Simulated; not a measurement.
# Ga4Zr6, PBE: a self-consistent calculation at fixed positions

Program: an electronic-structure code (development build), plane waves with its own PAW datasets. The cell is a crystal's, with a point defect. It was generated, and needn't be a real material.

## Input

Lengths are in Å, energies in eV and positions fractional. Keys for the starting density, mixing and convergence are left out.

```yaml
crystal:
  lattice:
    - [7.629902, -0.089475, 0.058051]
    - [-0.089475, 7.164104, 0.146526]
    - [0.029164, 0.073612, 3.851513]
  atoms:
    - { symbol: Ga, position: [0.000881, 0.00016, 0.993044] }
    - { symbol: Zr, position: [0.506564, 0.497509, 0.968243] }
    - { symbol: Zr, position: [0.175461, 0.679424, 0.516943] }
    - { symbol: Zr, position: [0.324918, 0.189642, 0.501708] }
    - { symbol: Zr, position: [0.817937, 0.326427, 0.499215] }
    - { symbol: Zr, position: [0.675762, 0.825477, 0.4921] }
    - { symbol: Ga, position: [0.377939, 0.885669, 0.024309] }
    - { symbol: Ga, position: [0.124934, 0.376038, 0.987716] }
    - { symbol: Ga, position: [0.613258, 0.124209, 0.017048] }
    - { symbol: Zr, position: [0.886221, 0.628039, 0.997234] }
kpoints:
  mp_grid: { grid: [3, 3, 5], shift: [0.0, 0.0, 0.5] }
magnetization:
  spin_polarized: false
scf:
  occupations: { method: fermi_dirac }
  lower_state_search: "off"
hamiltonian:
  pseudopotentials: { kind: paw }
  xc: pbe
basis:
  ecutwfc: 420
```

## Result

- Free energy: -40237.7459 eV per cell, -4023.7746 eV per atom (its zero depends on the PAW datasets)
- Energy extrapolated to zero smearing: -40237.5846 eV per cell
- Valence electrons: 124
- k-points at the start of the run: 23
- Spin: not polarised

Electrons near each atom are the smooth valence density's integral over a sphere (radii in Å: Ga 1.40, Zr 1.40). The spheres may overlap, only waves up to 11 Å⁻¹ are summed, and the values aren't ionic charges.

| Atom | Electrons |
|---|---|
| Ga 1 | 11.87 |
| Zr 2 | 9.97 |
| Zr 3 | 9.98 |
| Zr 4 | 9.90 |
| Zr 5 | 9.96 |
| Zr 6 | 9.99 |
| Ga 7 | 12.23 |
| Ga 8 | 12.32 |
| Ga 9 | 12.30 |
| Zr 10 | 10.41 |

Long-wave Fourier components of the smooth valence density, as its integral over the cell times exp(-iG·r), in electrons:

| h k l | d, Å | Re | Im |
|---|---|---|---|
| 1 0 0 | 7.628 | -0.22 | -1.54 |
| 0 1 0 | 7.158 | 2.70 | -1.91 |
| 1 -1 0 | 5.285 | -9.63 | -0.14 |
| 1 1 0 | 5.157 | -8.98 | 1.53 |
| 0 0 1 | 3.849 | 25.7 | 0.68 |
| 2 0 0 | 3.814 | 2.41 | -3.71 |
| 0 2 0 | 3.579 | 0.54 | 4.16 |
| 1 0 1 | 3.458 | 2.26 | -0.65 |
| 0 1 1 | 3.448 | 6.34 | -6.20 |
| 1 0 -1 | 3.414 | 0.05 | -4.69 |
| 2 -1 0 | 3.401 | 9.69 | 2.45 |
| 0 1 -1 | 3.335 | 5.64 | 1.40 |
| 2 1 0 | 3.332 | -1.55 | 2.96 |
| 1 -2 0 | 3.271 | -3.37 | -1.32 |

This state isn't known to be the ground state.
